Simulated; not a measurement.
# SSc, a composed functional: a self-consistent calculation at fixed positions

Program: an electronic-structure code (development build), plane waves with its own PAW datasets. The cell is a known structure type with other elements put in, at an estimated volume. It was generated, and needn't be a real material.

## Input

Lengths are in Å, energies in eV and positions fractional. Keys for the starting density, mixing and convergence are left out.

```yaml
crystal:
  lattice:
    - [0.0, 2.603212, 2.603212]
    - [2.603212, 0.0, 2.603212]
    - [2.603212, 2.603212, 0.0]
  atoms:
    - { symbol: S, position: [0.5, 0.5, 0.5] }
    - { symbol: Sc, position: [0.0, 0.0, 0.0] }
kpoints:
  mp_grid: { grid: [6, 6, 6], shift: [0.0, 0.0, 0.0] }
magnetization:
  spin_polarized: false
scf:
  occupations: { method: fermi_dirac }
  lower_state_search: "off"
hamiltonian:
  pseudopotentials: { kind: paw }
  xc: { exchange: r2scan, correlation: pbe }
basis:
  ecutwfc: 500
```

## Result

- Free energy: -3050.8309 eV per cell, -1525.4155 eV per atom (its zero depends on the PAW datasets)
- Energy extrapolated to zero smearing: -3050.8176 eV per cell
- Valence electrons: 17
- k-points at the start of the run: 16
- Spin: not polarised

Electrons near each atom are the smooth valence density's integral over a sphere (radii in Å: S 1.32, Sc 1.40). The spheres may overlap, only waves up to 11 Å⁻¹ are summed, and the values aren't ionic charges.

| Atom | Electrons |
|---|---|
| S 1 | 5.62 |
| Sc 2 | 9.62 |

Long-wave Fourier components of the smooth valence density, as its integral over the cell times exp(-iG·r), in electrons:

| h k l | d, Å | Re | Im |
|---|---|---|---|
| 0 0 1 | 3.006 | 3.64 | 0.00 |
| 0 1 0 | 3.006 | 3.64 | 0.00 |
| 1 0 0 | 3.006 | 3.64 | 0.00 |
| 1 1 1 | 3.006 | 3.64 | 0.00 |
| 0 1 1 | 2.603 | 7.53 | 0.00 |
| 1 0 1 | 2.603 | 7.53 | 0.00 |
| 1 1 0 | 2.603 | 7.53 | 0.00 |
| 0 1 -1 | 1.841 | 4.08 | 0.00 |
| 1 0 -1 | 1.841 | 4.08 | 0.00 |
| 1 1 2 | 1.841 | 4.08 | 0.00 |
| 1 2 1 | 1.841 | 4.08 | 0.00 |
| 1 -1 0 | 1.841 | 4.08 | 0.00 |
| 2 1 1 | 1.841 | 4.08 | 0.00 |
| 0 1 2 | 1.570 | 2.67 | 0.00 |

This state isn't known to be the ground state.
